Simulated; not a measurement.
# Rb2NaTeF6, PBE: a self-consistent calculation at fixed positions

Program: an electronic-structure code (development build), plane waves with its own PAW datasets. The cell is a crystal's, with a point defect. It was generated, and needn't be a real material.

## Input

Lengths are in Å, energies in eV and positions fractional. Keys for the starting density, mixing and convergence are left out.

```yaml
crystal:
  lattice:
    - [0.005772, 4.322039, 4.30954]
    - [4.325769, 0.012032, 4.30328]
    - [4.321274, 4.311283, 0.016527]
  atoms:
    - { symbol: Rb, position: [0.267618, 0.265272, 0.214071] }
    - { symbol: Rb, position: [0.70805, 0.762003, 0.752463] }
    - { symbol: Na, position: [0.503217, 0.440309, 0.519373] }
    - { symbol: Te, position: [0.987599, 0.02163, 0.999386] }
    - { symbol: F, position: [0.751433, 0.228636, 0.265703] }
    - { symbol: F, position: [0.227386, 0.76558, 0.235543] }
    - { symbol: F, position: [0.224181, 0.792833, 0.775168] }
    - { symbol: F, position: [0.779415, 0.231005, 0.761517] }
    - { symbol: F, position: [0.213851, 0.260526, 0.742235] }
    - { symbol: F, position: [0.77939, 0.744029, 0.264733] }
kpoints:
  mp_grid: { grid: [4, 4, 4], shift: [0.5, 0.5, 0.0] }
magnetization:
  spin_polarized: false
scf:
  occupations: { method: fermi_dirac }
  lower_state_search: "off"
hamiltonian:
  pseudopotentials: { kind: paw }
  xc: pbe
basis:
  ecutwfc: 420
```

## Result

- Free energy: -19854.6257 eV per cell, -1985.4626 eV per atom (its zero depends on the PAW datasets)
- Energy extrapolated to zero smearing: -19854.5742 eV per cell
- Valence electrons: 85
- k-points at the start of the run: 32
- Spin: not polarised

Electrons near each atom are the smooth valence density's integral over a sphere (radii in Å: Rb 1.40, Na 1.40, Te 1.40, F 0.96). The spheres may overlap, only waves up to 11 Å⁻¹ are summed, and the values aren't ionic charges.

| Atom | Electrons |
|---|---|
| Rb 1 | 7.47 |
| Rb 2 | 7.48 |
| Na 3 | 8.65 |
| Te 4 | 14.70 |
| F 5 | 6.76 |
| F 6 | 6.73 |
| F 7 | 6.76 |
| F 8 | 6.79 |
| F 9 | 6.77 |
| F 10 | 6.72 |

Long-wave Fourier components of the smooth valence density, as its integral over the cell times exp(-iG·r), in electrons:

| h k l | d, Å | Re | Im |
|---|---|---|---|
| 1 1 1 | 4.990 | 12.4 | -2.70 |
| 1 0 0 | 4.981 | 8.16 | 1.09 |
| 0 1 0 | 4.971 | 8.34 | -4.62 |
| 0 0 1 | 4.964 | 6.85 | 0.97 |
| 0 1 1 | 4.321 | 20.4 | 2.25 |
| 1 0 1 | 4.311 | 20.0 | -2.77 |
| 1 1 0 | 4.298 | 19.7 | 1.94 |
| 1 1 2 | 3.052 | 13.6 | 4.14 |
| 2 1 1 | 3.052 | 14.3 | 2.76 |
| 1 -1 0 | 3.051 | 13.1 | -0.02 |
| 1 2 1 | 3.051 | 13.0 | 4.50 |
| 1 0 -1 | 3.043 | 13.4 | -1.89 |
| 0 1 -1 | 3.036 | 12.6 | 0.87 |
| 1 2 2 | 2.607 | 2.75 | -3.41 |

This state isn't known to be the ground state.
